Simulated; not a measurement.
# Br3Ru, r2SCAN: a self-consistent calculation at fixed positions

Program: an electronic-structure code (development build), plane waves with its own PAW datasets. The cell is a known structure type with other elements put in, then strained and with its atoms displaced. It was generated, and needn't be a real material.

## Input

Lengths are in Å, energies in eV and positions fractional. Keys for the starting density, mixing and convergence are left out.

```yaml
crystal:
  lattice:
    - [3.547221, -0.004859, 0.019159]
    - [-1.777818, 3.149528, -0.022523]
    - [0.046918, -0.036602, 8.514244]
  atoms:
    - { symbol: Br, position: [0.10833, 0.100949, 0.013385] }
    - { symbol: Br, position: [0.365239, 0.678105, 0.316253] }
    - { symbol: Br, position: [0.735963, 0.339421, 0.66816] }
    - { symbol: Ru, position: [0.02324, 0.082011, 0.519627] }
kpoints:
  mp_grid: { grid: [6, 6, 2], shift: [0.0, 0.0, 0.5] }
magnetization:
  spin_polarized: false
scf:
  occupations: { method: gaussian, width: 0.0358 }
  lower_state_search: "off"
hamiltonian:
  pseudopotentials: { kind: paw }
  xc: r2scan
basis:
  ecutwfc: 500
```

## Result

- Free energy: -14268.0449 eV per cell, -3567.0112 eV per atom (its zero depends on the PAW datasets)
- Energy extrapolated to zero smearing: -14268.0438 eV per cell
- Valence electrons: 37
- k-points at the start of the run: 36
- Spin: not polarised

Electrons near each atom are the smooth valence density's integral over a sphere (radii in Å: Br 1.40, Ru 1.40). The spheres may overlap, only waves up to 11 Å⁻¹ are summed, and the values aren't ionic charges.

| Atom | Electrons |
|---|---|
| Br 1 | 5.88 |
| Br 2 | 6.08 |
| Br 3 | 6.54 |
| Ru 4 | 15.32 |

Long-wave Fourier components of the smooth valence density, as the integral over the cell of the density times exp(-iG·r), in electrons:

| h k l | d, Å | Re | Im |
|---|---|---|---|
| 0 0 1 | 8.514 | -14.0 | 0.99 |
| 0 0 2 | 4.257 | 11.1 | -4.21 |
| 0 1 0 | 3.147 | 8.26 | -6.63 |
| 1 -1 0 | 3.094 | 8.75 | 4.40 |
| 1 0 0 | 3.087 | 9.92 | -2.58 |
| 0 1 -1 | 2.960 | -9.50 | 2.49 |
| 0 1 1 | 2.944 | -0.10 | 3.91 |
| 1 -1 1 | 2.920 | -1.35 | -3.82 |
| 1 0 1 | 2.907 | -10.3 | 1.58 |
| 1 0 -1 | 2.897 | -2.31 | -3.19 |
| 1 -1 -1 | 2.895 | -7.68 | -3.71 |
| 0 0 3 | 2.838 | -1.21 | 3.55 |
| 0 1 -2 | 2.541 | 13.4 | -3.58 |
| 0 1 2 | 2.521 | 5.44 | -7.09 |

This state isn't known to be the ground state.
